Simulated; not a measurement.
# Ge11GaTa6, a composed functional: a self-consistent calculation at fixed positions

Program: an electronic-structure code (development build), plane waves with its own PAW datasets. The cell is a crystal's, with a point defect. It was generated, and needn't be a real material.

## Input

Lengths are in Å, energies in eV and positions fractional. Keys for the starting density, mixing and convergence are left out.

```yaml
crystal:
  lattice:
    - [2.731091, 4.335659, -6.80192]
    - [-2.472465, 4.244323, 0.036843]
    - [2.371972, 4.244284, 6.61211]
  atoms:
    - { symbol: Ge, position: [0.335194, 0.167775, 0.826922] }
    - { symbol: Ge, position: [0.838555, 0.163602, 0.333056] }
    - { symbol: Ge, position: [0.994408, 0.325399, 0.832002] }
    - { symbol: Ge, position: [0.500703, 0.339928, 0.320432] }
    - { symbol: Ge, position: [0.253605, 0.166842, 0.421467] }
    - { symbol: Ge, position: [0.759496, 0.17478, 0.907294] }
    - { symbol: Ge, position: [0.179678, 0.817513, 0.684465] }
    - { symbol: Ge, position: [0.683115, 0.82731, 0.178971] }
    - { symbol: Ge, position: [0.156923, 0.665348, 0.006015] }
    - { symbol: Ga, position: [0.655292, 0.679682, 0.500592] }
    - { symbol: Ge, position: [0.077099, 0.834713, 0.246405] }
    - { symbol: Ge, position: [0.567961, 0.826353, 0.739818] }
    - { symbol: Ta, position: [0.00319, 0.49605, 0.508585] }
    - { symbol: Ta, position: [0.497548, 0.50148, 0.001895] }
    - { symbol: Ta, position: [0.333508, 0.986218, 0.165232] }
    - { symbol: Ta, position: [0.834629, 0.001603, 0.665187] }
    - { symbol: Ta, position: [0.416888, 0.476571, 0.594832] }
    - { symbol: Ta, position: [0.926118, 0.472863, 0.09593] }
kpoints:
  mp_grid: { grid: [3, 4, 3], shift: [0.5, 0.0, 0.5] }
magnetization:
  spin_polarized: false
scf:
  occupations: { method: fermi_dirac, width: 0.0365 }
  lower_state_search: "off"
hamiltonian:
  pseudopotentials: { kind: paw }
  xc:
    exchange: { pbe: { weight: 1.0, kappa: 0.462, mu: 0.22 } }
    correlation: { pbe: { weight: 1.0, beta: 0.0851 } }
basis:
  ecutwfc: 420
```

## Result

- Free energy: -110331.4779 eV per cell, -6129.5265 eV per atom (its zero depends on the PAW datasets)
- Energy extrapolated to zero smearing: -110331.4636 eV per cell
- Valence electrons: 245
- k-points at the start of the run: 19
- Spin: not polarised

Electrons near each atom are the smooth valence density's integral over a sphere (radii in Å: Ge 1.40, Ga 1.40, Ta 1.40). The spheres may overlap, only waves up to 11 Å⁻¹ are summed, and the values aren't ionic charges.

| Atom | Electrons |
|---|---|
| Ge 1 | 13.35 |
| Ge 2 | 13.30 |
| Ge 3 | 13.27 |
| Ge 4 | 13.21 |
| Ge 5 | 13.19 |
| Ge 6 | 13.22 |
| Ge 7 | 13.22 |
| Ge 8 | 13.15 |
| Ge 9 | 13.26 |
| Ga 10 | 12.34 |
| Ge 11 | 13.30 |
| Ge 12 | 13.28 |
| Ta 13 | 11.24 |
| Ta 14 | 11.26 |
| Ta 15 | 11.21 |
| Ta 16 | 11.24 |
| Ta 17 | 11.33 |
| Ta 18 | 11.36 |

Long-wave Fourier components of the smooth valence density, as its integral over the cell times exp(-iG·r), in electrons:

| h k l | d, Å | Re | Im |
|---|---|---|---|
| 1 0 0 | 7.490 | 1.40 | -2.05 |
| 0 0 1 | 7.139 | 0.52 | 0.93 |
| 1 0 -1 | 6.700 | 0.22 | 1.80 |
| 0 1 1 | 4.633 | -0.28 | 0.04 |
| 1 1 0 | 4.590 | 2.77 | -0.77 |
| 1 0 1 | 4.360 | 10.1 | -2.91 |
| 0 1 0 | 4.292 | 3.86 | -1.96 |
| 1 1 1 | 4.266 | 11.3 | 0.17 |
| 2 0 -1 | 4.063 | 3.05 | 0.72 |
| 1 0 -2 | 3.893 | 3.47 | -2.48 |
| 2 0 0 | 3.745 | -1.25 | -3.20 |
| 1 -1 -1 | 3.679 | -5.17 | 8.83 |
| 2 1 0 | 3.620 | 11.8 | 3.40 |
| 0 1 2 | 3.578 | 11.9 | 1.10 |

This state isn't known to be the ground state.
